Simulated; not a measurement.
# Cu4ScYb, PBE: a self-consistent calculation at fixed positions

Program: an electronic-structure code (development build), plane waves with its own PAW datasets. The cell is a known structure type with other elements put in, then strained and with its atoms displaced. It was generated, and needn't be a real material.

## Input

Lengths are in Å, energies in eV and positions fractional. Keys for the starting density, mixing and convergence are left out.

```yaml
crystal:
  lattice:
    - [-0.011902, 3.522403, 3.535466]
    - [3.550024, 0.046787, 3.476776]
    - [3.552434, 3.466123, 0.044378]
  atoms:
    - { symbol: Cu, position: [0.639207, 0.631559, 0.614023] }
    - { symbol: Cu, position: [0.119359, 0.624103, 0.630323] }
    - { symbol: Cu, position: [0.631953, 0.598142, 0.131879] }
    - { symbol: Cu, position: [0.642842, 0.121853, 0.625737] }
    - { symbol: Sc, position: [0.993994, 0.014191, 0.992676] }
    - { symbol: Yb, position: [0.266951, 0.24558, 0.25469] }
kpoints:
  mp_grid: { grid: [5, 5, 5], shift: [0.5, 0.0, 0.5] }
magnetization:
  spin_polarized: false
scf:
  occupations: { method: fermi_dirac }
  lower_state_search: "off"
hamiltonian:
  pseudopotentials: { kind: paw }
  xc: pbe
basis:
  ecutwfc: 420
```

## Result

- Free energy: -42432.1849 eV per cell, -7072.0308 eV per atom (its zero depends on the PAW datasets)
- Energy extrapolated to zero smearing: -42432.1093 eV per cell
- Valence electrons: 111
- k-points at the start of the run: 63
- Spin: not polarised

Electrons near each atom are the smooth valence density's integral over a sphere (radii in Å: Cu 1.40, Sc 1.40, Yb 1.40). The spheres may overlap, only waves up to 11 Å⁻¹ are summed, and the values aren't ionic charges.

| Atom | Electrons |
|---|---|
| Cu 1 | 18.94 |
| Cu 2 | 18.92 |
| Cu 3 | 18.93 |
| Cu 4 | 18.94 |
| Sc 5 | 9.55 |
| Yb 6 | 22.17 |

Long-wave Fourier components of the smooth valence density, as its integral over the cell times exp(-iG·r), in electrons:

| h k l | d, Å | Re | Im |
|---|---|---|---|
| 1 0 0 | 4.095 | -13.9 | 7.49 |
| 1 1 1 | 4.077 | -12.4 | -4.66 |
| 0 0 1 | 4.006 | -16.6 | 3.46 |
| 0 1 0 | 4.003 | -15.8 | 1.81 |
| 0 1 1 | 3.557 | -13.0 | -0.39 |
| 1 1 0 | 3.483 | -9.96 | 1.21 |
| 1 0 1 | 3.470 | -11.4 | 3.07 |
| 2 1 1 | 2.495 | 19.3 | -3.73 |
| 1 0 -1 | 2.494 | 19.5 | -5.56 |
| 1 -1 0 | 2.487 | 19.3 | -3.33 |
| 1 2 1 | 2.484 | 19.3 | 4.16 |
| 1 1 2 | 2.481 | 19.5 | -4.06 |
| 0 1 -1 | 2.422 | 19.4 | -3.85 |
| 1 -1 -1 | 2.146 | 23.5 | 28.8 |

This state isn't known to be the ground state.
